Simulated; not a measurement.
# Bi4Lu2Au2, a composed functional: a self-consistent calculation at fixed positions

Program: an electronic-structure code (development build), plane waves with its own PAW datasets. The cell is a known structure type with other elements put in, at an estimated volume, with no exact symmetry. It was generated, and needn't be a real material.

## Input

Lengths are in Å, energies in eV and positions fractional. Keys for the starting density, mixing and convergence are left out.

```yaml
crystal:
  lattice:
    - [4.51906465, -0.00558496, 0.01298295]
    - [-0.00558496, 4.42161857, -0.0113026]
    - [0.02787719, -0.02426833, 9.70445814]
  atoms:
    - { symbol: Bi, position: [0.220011, 0.215029, 0.793472] }
    - { symbol: Bi, position: [0.789502, 0.752529, 0.160409] }
    - { symbol: Lu, position: [0.748634, 0.733117, 0.767735] }
    - { symbol: Lu, position: [0.21461, 0.283487, 0.236826] }
    - { symbol: Bi, position: [0.726288, 0.258073, 0.495276] }
    - { symbol: Bi, position: [0.223032, 0.690812, 0.510349] }
    - { symbol: Au, position: [0.733785, 0.193909, 0.028889] }
    - { symbol: Au, position: [0.184734, 0.709177, 0.984168] }
kpoints:
  mp_grid: { grid: [3, 3, 1], shift: [0, 0, 0] }
magnetization:
  spin_polarized: false
scf:
  occupations: { method: fermi_dirac }
hamiltonian:
  pseudopotentials: { kind: paw }
  xc:
    exchange: pbe
    correlation: pbe
    exx: { coeff: 0.331, omega: 0.151 }
basis:
  ecutwfc: 420
```

## Result

The hybrid ran on the mesh above. Its free energy and density were then corrected to a 4×4×2 mesh, by adding the change that a PBE run showed between the two meshes.

- Free energy: -105378.4383 eV per cell, -13172.3048 eV per atom (its zero depends on the PAW datasets)
- Valence electrons: 148
- k-points at the start of the run: 5
- Spin: not polarised

Electrons near each atom are the smooth valence density's integral over a sphere (radii in Å: Bi 1.40, Lu 1.40, Au 1.40). The spheres may overlap, only waves up to 11 Å⁻¹ are summed, and the values aren't ionic charges.

| Atom | Electrons |
|---|---|
| Bi 1 | 13.01 |
| Bi 2 | 13.36 |
| Lu 3 | 22.78 |
| Lu 4 | 22.77 |
| Bi 5 | 12.92 |
| Bi 6 | 12.94 |
| Au 7 | 18.17 |
| Au 8 | 18.11 |

Long-wave Fourier components of the smooth valence density, as its integral over the cell times exp(-iG·r), in electrons:

| h k l | d, Å | Re | Im |
|---|---|---|---|
| 0 0 1 | 9.704 | 23.7 | 0.60 |
| 0 0 2 | 4.852 | -3.37 | -6.43 |
| 1 0 0 | 4.519 | 13.9 | 1.60 |
| 0 1 0 | 4.422 | -7.01 | 0.32 |
| 1 0 1 | 4.106 | -9.41 | 0.28 |
| 1 0 -1 | 4.088 | 22.1 | 7.89 |
| 0 1 -1 | 4.031 | 30.7 | 2.00 |
| 0 1 1 | 4.016 | -19.5 | 7.21 |
| 1 0 2 | 3.316 | 8.18 | 3.32 |
| 1 0 -2 | 3.297 | -12.5 | 4.43 |
| 0 1 -2 | 3.276 | 1.13 | 4.38 |
| 0 1 2 | 3.260 | 1.48 | 2.89 |
| 0 0 3 | 3.235 | -19.2 | -8.38 |
| 1 -1 0 | 3.164 | 9.49 | 4.70 |

This state isn't known to be the ground state.
